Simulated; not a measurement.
# PdI2Cs2Br4, RPBE: a self-consistent calculation at fixed positions

Program: an electronic-structure code (development build), plane waves with its own PAW datasets. The cell is a slab in vacuum. It was generated, and needn't be a real material.

## Input

Lengths are in Å, energies in eV and positions fractional. Keys for the starting density, mixing and convergence are left out.

```yaml
crystal:
  lattice:
    - [7.502839, 0.0, 0.0]
    - [-2.757683, -7.014391, 0.0]
    - [0.0, 0.0, 22.69524776]
  atoms:
    - { symbol: Pd, position: [0.326126, 0.684203, 0.54723702] }
    - { symbol: I, position: [0.653073, 0.325746, 0.37452775] }
    - { symbol: I, position: [0.508438, 0.479393, 0.44738564] }
    - { symbol: Cs, position: [0.952729, 0.055934, 0.49044393] }
    - { symbol: Cs, position: [0.683542, 0.32039, 0.62547225] }
    - { symbol: Br, position: [0.592504, 0.786205, 0.6122286] }
    - { symbol: Br, position: [0.194627, 0.343655, 0.60440421] }
    - { symbol: Br, position: [0.03601, 0.562789, 0.49885675] }
    - { symbol: Br, position: [0.408548, 0.964305, 0.49928384] }
kpoints:
  mp_grid: { grid: [3, 3, 1], shift: [0.0, 0.5, 0.0] }
magnetization:
  spin_polarized: false
scf:
  occupations: { method: gaussian, width: 0.0855 }
  lower_state_search: "off"
hamiltonian:
  pseudopotentials: { kind: paw }
  xc: rpbe
efield:
  axis: 3
  dipole_correction: true
  amplitude: -0.172
basis:
  ecutwfc: 420
```

## Result

- Free energy: -44550.6564 eV per cell, -4950.0729 eV per atom (its zero depends on the PAW datasets)
- Energy extrapolated to zero smearing: -44550.6564 eV per cell
- Valence electrons: 98
- k-points at the start of the run: 5
- Spin: not polarised

Electrons near each atom are the smooth valence density's integral over a sphere (radii in Å: Pd 1.40, I 1.40, Cs 1.40, Br 1.40). The spheres may overlap, only waves up to 11 Å⁻¹ are summed, and the values aren't ionic charges.

| Atom | Electrons |
|---|---|
| Pd 1 | 17.52 |
| I 2 | 15.16 |
| I 3 | 15.15 |
| Cs 4 | 6.70 |
| Cs 5 | 6.68 |
| Br 6 | 6.17 |
| Br 7 | 6.07 |
| Br 8 | 6.21 |
| Br 9 | 6.24 |

Long-wave Fourier components of the smooth valence density, as its integral over the cell times exp(-iG·r), in electrons:

| h k l | d, Å | Re | Im |
|---|---|---|---|
| 0 0 1 | 22.695 | -84.4 | 2.18 |
| 0 0 2 | 11.348 | 51.3 | -3.55 |
| 0 0 3 | 7.565 | -16.6 | 3.86 |
| 0 1 0 | 7.014 | -26.8 | -4.57 |
| 1 0 0 | 6.983 | -29.7 | -0.02 |
| 0 1 1 | 6.702 | 11.3 | 3.88 |
| 0 1 -1 | 6.702 | 33.1 | -4.64 |
| 1 0 1 | 6.674 | 34.4 | 8.95 |
| 1 0 -1 | 6.674 | 14.0 | 0.08 |
| 1 -1 0 | 6.214 | -7.13 | 2.97 |
| 1 -1 1 | 5.994 | -11.0 | -8.06 |
| 1 -1 -1 | 5.994 | 21.8 | -2.95 |
| 0 1 2 | 5.966 | 6.57 | 4.71 |
| 0 1 -2 | 5.966 | -28.3 | 18.3 |

This state isn't known to be the ground state.
